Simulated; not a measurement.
# DyFe2Ge2, a composed functional: a self-consistent calculation at fixed positions

Program: an electronic-structure code (development build), plane waves with its own PAW datasets. The cell is a known structure type with other elements put in, at an estimated volume. It was generated, and needn't be a real material.

## Input

Lengths are in Å, energies in eV and positions fractional. Keys for the starting density, mixing and convergence are left out.

```yaml
crystal:
  lattice:
    - [0.0, 3.908428, 0.0]
    - [3.908428, 0.0, 0.0]
    - [1.954214, 1.954214, -5.21621]
  atoms:
    - { symbol: Dy, position: [0.0, 0.0, 0.0] }
    - { symbol: Fe, position: [0.75, 0.25, 0.5] }
    - { symbol: Fe, position: [0.25, 0.75, 0.5] }
    - { symbol: Ge, position: [0.375, 0.375, 0.25] }
    - { symbol: Ge, position: [0.625, 0.625, 0.75] }
kpoints:
  mp_grid: { grid: [5, 5, 4], shift: [0.0, 0.0, 0.0] }
magnetization:
  spin_polarized: false
scf:
  occupations: { method: fermi_dirac }
  lower_state_search: "off"
hamiltonian:
  pseudopotentials: { kind: paw }
  xc:
    exchange: { pbe: { weight: 1.0, kappa: 1.25, mu: 0.1892 } }
    correlation: pbesol
basis:
  ecutwfc: 420
```

## Result

- Free energy: -28117.4977 eV per cell, -5623.4995 eV per atom (its zero depends on the PAW datasets)
- Energy extrapolated to zero smearing: -28117.0327 eV per cell
- Valence electrons: 80
- k-points at the start of the run: 33
- Spin: not polarised

Electrons near each atom are the smooth valence density's integral over a sphere (radii in Å: Dy 1.40, Fe 1.40, Ge 1.40). The spheres may overlap, only waves up to 11 Å⁻¹ are summed, and the values aren't ionic charges.

| Atom | Electrons |
|---|---|
| Dy 1 | 17.94 |
| Fe 2 | 15.97 |
| Fe 3 | 15.97 |
| Ge 4 | 13.50 |
| Ge 5 | 13.50 |

Long-wave Fourier components of the smooth valence density, as its integral over the cell times exp(-iG·r), in electrons:

| h k l | d, Å | Re | Im |
|---|---|---|---|
| 0 0 1 | 5.216 | -11.7 | 0.00 |
| 0 1 0 | 3.660 | -0.80 | 0.00 |
| 0 1 1 | 3.660 | -0.80 | 0.00 |
| 1 0 0 | 3.660 | -0.80 | 0.00 |
| 1 0 1 | 3.660 | -0.80 | 0.00 |
| 1 1 1 | 2.764 | 8.54 | 0.00 |
| 1 -1 0 | 2.764 | 8.54 | 0.00 |
| 0 0 2 | 2.608 | 14.4 | 0.00 |
| 0 1 2 | 2.598 | 23.9 | 0.00 |
| 0 1 -1 | 2.598 | 23.9 | 0.00 |
| 1 0 2 | 2.598 | 23.9 | 0.00 |
| 1 0 -1 | 2.598 | 23.9 | 0.00 |
| 1 1 0 | 2.442 | 30.7 | 0.00 |
| 1 1 2 | 2.442 | 30.7 | 0.00 |

This state isn't known to be the ground state.
